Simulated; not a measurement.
# Fe2C2O6, r2SCAN +U: a self-consistent calculation at fixed positions

Program: an electronic-structure code (development build), plane waves with its own PAW datasets. The cell matches entry 9014367 of the Crystallography Open Database, at 0.998 times its volume per atom.

## Input

Lengths are in Å, energies in eV and positions fractional. Keys for the starting density, mixing and convergence are left out.

```yaml
crystal:
  lattice:
    - [2.17156496, 1.25375375, 4.17005227]
    - [-2.17156496, 1.25375375, 4.17005227]
    - [0.0, -2.50750749, 4.17005227]
  atoms:
    - { symbol: Fe, position: [0.0, 0.0, 0.0], spin: 4.0 }
    - { symbol: Fe, position: [0.5, 0.5, 0.5], spin: 4.0 }
    - { symbol: C, position: [0.25, 0.25, 0.25] }
    - { symbol: C, position: [0.75, 0.75, 0.75] }
    - { symbol: O, position: [0.5404, 0.9596, 0.25] }
    - { symbol: O, position: [0.25, 0.5404, 0.9596] }
    - { symbol: O, position: [0.9596, 0.25, 0.5404] }
    - { symbol: O, position: [0.4596, 0.0404, 0.75] }
    - { symbol: O, position: [0.75, 0.4596, 0.0404] }
    - { symbol: O, position: [0.0404, 0.75, 0.4596] }
kpoints:
  mp_grid: { grid: [5, 5, 5], shift: [0.5, 0.5, 0.5] }
magnetization:
  spin_polarized: true
scf:
  occupations: { method: methfessel_paxton, width: 0.0158 }
hamiltonian:
  pseudopotentials: { kind: paw }
  xc: r2scan
  hubbard: { projectors: atomic, sites: [{ species: Fe, l: d, u_eff: 2.82 }] }
basis:
  ecutwfc: 500
```

## Result

- Free energy: -12878.4898 eV per cell, -1287.8490 eV per atom (its zero depends on the PAW datasets)
- Energy extrapolated to zero smearing: -12878.4898 eV per cell
- Valence electrons: 76
- k-points at the start of the run: 63 (the crystal's symmetry wasn't imposed)
- Spin: collinear
- Total spin moment of the cell: about 0.0 μB

Electrons near each atom are the smooth valence density's integral over a sphere (radii in Å: Fe 1.40, C 1.06, O 0.95). The spheres may overlap, only waves up to 11 Å⁻¹ are summed, and the values aren't ionic charges. The spin moments are the program's own, from other spheres that don't overlap.

| Atom | Electrons | Spin moment, μB |
|---|---|---|
| Fe 1 | 17.59 | 0.00 |
| Fe 2 | 17.59 | 0.00 |
| C 3 | 6.30 | 0.00 |
| C 4 | 6.30 | 0.00 |
| O 5 | 6.19 | -0.01 |
| O 6 | 6.19 | 0.01 |
| O 7 | 6.19 | -0.01 |
| O 8 | 6.19 | -0.01 |
| O 9 | 6.19 | 0.01 |
| O 10 | 6.19 | -0.01 |

Long-wave Fourier components of the smooth valence density, as its integral over the cell times exp(-iG·r), in electrons:

| h k l | d, Å | Re | Im |
|---|---|---|---|
| 1 1 0 | 3.223 | 14.8 | 0.00 |
| 0 1 1 | 3.223 | 14.8 | 0.00 |
| 1 0 1 | 3.223 | 14.8 | 0.00 |
| 1 1 2 | 2.405 | 26.6 | 0.00 |
| 1 2 1 | 2.405 | 26.6 | 0.00 |
| 2 1 1 | 2.405 | 26.7 | 0.00 |
| 0 1 -1 | 2.172 | 11.5 | 0.00 |
| 1 0 -1 | 2.172 | 11.5 | 0.00 |
| 1 -1 0 | 2.172 | 11.5 | 0.00 |
| 2 2 2 | 2.085 | -4.18 | 0.00 |
| 1 2 0 | 1.926 | -14.1 | 0.00 |
| 2 1 0 | 1.926 | 14.1 | 0.00 |
| 0 1 2 | 1.926 | -14.1 | 0.00 |
| 1 0 2 | 1.926 | 14.1 | 0.00 |

This state isn't known to be the ground state.
